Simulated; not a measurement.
# Cu2O4H3, a composed functional: a self-consistent calculation at fixed positions

Program: an electronic-structure code (development build), plane waves with its own PAW datasets. The cell is a crystal's, with a point defect. It was generated, and needn't be a real material.

## Input

Lengths are in Å, energies in eV and positions fractional. Keys for the starting density, mixing and convergence are left out.

```yaml
crystal:
  lattice:
    - [2.851668, 0.037779, -0.030446]
    - [1.357938, -5.075233, 0.127541]
    - [0.054303, 0.141683, -5.016718]
  atoms:
    - { symbol: Cu, position: [0.199301, 0.612445, 0.747839] }
    - { symbol: Cu, position: [0.847806, 0.35529, 0.256961] }
    - { symbol: O, position: [0.587366, 0.878906, 0.721752] }
    - { symbol: O, position: [0.468573, 0.125949, 0.262258] }
    - { symbol: O, position: [0.793784, 0.409155, 0.807243] }
    - { symbol: O, position: [0.220692, 0.609704, 0.300255] }
    - { symbol: H, position: [0.501906, 0.996282, 0.592484] }
    - { symbol: H, position: [0.49392, 0.000741, 0.110616] }
    - { symbol: H, position: [0.10301, 0.79958, 0.331159] }
kpoints:
  mp_grid: { grid: [4, 2, 2], shift: [0, 0, 0] }
magnetization:
  spin_polarized: false
scf:
  occupations: { method: methfessel_paxton, width: 0.0227 }
hamiltonian:
  pseudopotentials: { kind: paw }
  xc: { preset: r2scan0, exx: 0.304 }
basis:
  ecutwfc: 500
```

## Result

The hybrid ran on the mesh above. Its free energy and density were then corrected to a 6×4×4 mesh, by adding the change that an r2SCAN run showed between the two meshes.

- Free energy: -15571.9584 eV per cell, -1730.2176 eV per atom (its zero depends on the PAW datasets)
- Valence electrons: 65
- k-points at the start of the run: 12
- Spin: not polarised

Electrons near each atom are the smooth valence density's integral over a sphere (radii in Å: Cu 1.40, O 0.95, H 0.66). The spheres may overlap, only waves up to 11 Å⁻¹ are summed, and the values aren't ionic charges.

| Atom | Electrons |
|---|---|
| Cu 1 | 19.50 |
| Cu 2 | 19.48 |
| O 3 | 5.93 |
| O 4 | 5.96 |
| O 5 | 5.70 |
| O 6 | 5.93 |
| H 7 | 1.20 |
| H 8 | 1.04 |
| H 9 | 1.03 |

Long-wave Fourier components of the smooth valence density, as its integral over the cell times exp(-iG·r), in electrons:

| h k l | d, Å | Re | Im |
|---|---|---|---|
| 0 1 0 | 5.087 | -22.6 | -1.33 |
| 0 0 1 | 5.010 | -2.53 | -0.86 |
| 0 1 -1 | 3.673 | 22.5 | 0.37 |
| 0 1 1 | 3.474 | -23.5 | -4.65 |
| 1 0 0 | 2.763 | 5.95 | -0.73 |
| 1 1 0 | 2.727 | 4.34 | 0.83 |
| 0 2 0 | 2.543 | 1.88 | -0.29 |
| 0 0 2 | 2.505 | -39.9 | 4.47 |
| 1 0 1 | 2.456 | 13.5 | -0.90 |
| 1 1 1 | 2.400 | -14.3 | -2.35 |
| 1 1 -1 | 2.390 | 15.0 | -1.69 |
| 1 0 -1 | 2.385 | -12.4 | 4.73 |
| 0 2 -1 | 2.321 | -10.6 | -4.98 |
| 0 1 -2 | 2.299 | 14.8 | 6.51 |

This state isn't known to be the ground state.
